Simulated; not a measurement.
# Se4Cm2, PBE: a self-consistent calculation at fixed positions

Program: an electronic-structure code (development build), plane waves with its own PAW datasets. The cell is strained, with displaced atoms. It was generated, and needn't be a real material.

## Input

Lengths are in Å, energies in eV and positions fractional. Keys for the starting density, mixing and convergence are left out.

```yaml
crystal:
  lattice:
    - [4.17323, 0.013959, -0.039568]
    - [0.013959, 4.212906, -0.072614]
    - [-0.080847, -0.148365, 8.40847]
  atoms:
    - { symbol: Se, position: [0.00096, 0.992358, 0.004389] }
    - { symbol: Se, position: [0.492546, 0.517109, 0.006078] }
    - { symbol: Se, position: [0.486777, 0.943898, 0.64467] }
    - { symbol: Se, position: [0.042846, 0.503041, 0.377141] }
    - { symbol: Cm, position: [0.444735, 0.981397, 0.270013] }
    - { symbol: Cm, position: [0.970049, 0.496262, 0.726817] }
kpoints:
  mp_grid: { grid: [4, 4, 2], shift: [0.0, 0.5, 0.5] }
magnetization:
  spin_polarized: false
scf:
  occupations: { method: fermi_dirac }
  lower_state_search: "off"
hamiltonian:
  pseudopotentials: { kind: paw }
  xc: pbe
basis:
  ecutwfc: 420
```

## Result

- Free energy: -54263.9123 eV per cell, -9043.9854 eV per atom (its zero depends on the PAW datasets)
- Energy extrapolated to zero smearing: -54263.2468 eV per cell
- Valence electrons: 100
- k-points at the start of the run: 16
- Spin: not polarised

Electrons near each atom are the smooth valence density's integral over a sphere (radii in Å: Se 1.40, Cm 1.40). The spheres may overlap, only waves up to 11 Å⁻¹ are summed, and the values aren't ionic charges.

| Atom | Electrons |
|---|---|
| Se 1 | 14.91 |
| Se 2 | 14.92 |
| Se 3 | 15.02 |
| Se 4 | 15.06 |
| Cm 5 | 15.44 |
| Cm 6 | 15.42 |

Long-wave Fourier components of the smooth valence density, as its integral over the cell times exp(-iG·r), in electrons:

| h k l | d, Å | Re | Im |
|---|---|---|---|
| 0 0 1 | 8.403 | 5.63 | 0.34 |
| 0 1 0 | 4.211 | -0.83 | 7.95 |
| 0 0 2 | 4.202 | -1.40 | -1.81 |
| 1 0 0 | 4.173 | 0.12 | -7.16 |
| 0 1 -1 | 3.818 | 3.60 | 4.23 |
| 1 0 -1 | 3.766 | 6.44 | -1.80 |
| 0 1 1 | 3.713 | 0.51 | -6.06 |
| 1 0 1 | 3.709 | -8.85 | 6.73 |
| 0 1 -2 | 3.027 | -6.05 | 15.4 |
| 1 0 -2 | 2.989 | -0.65 | -15.3 |
| 1 1 0 | 2.973 | -16.5 | -7.98 |
| 1 -1 0 | 2.955 | -18.0 | 2.89 |
| 1 0 2 | 2.933 | 5.92 | 17.2 |
| 0 1 2 | 2.924 | 0.48 | -15.4 |

This state isn't known to be the ground state.
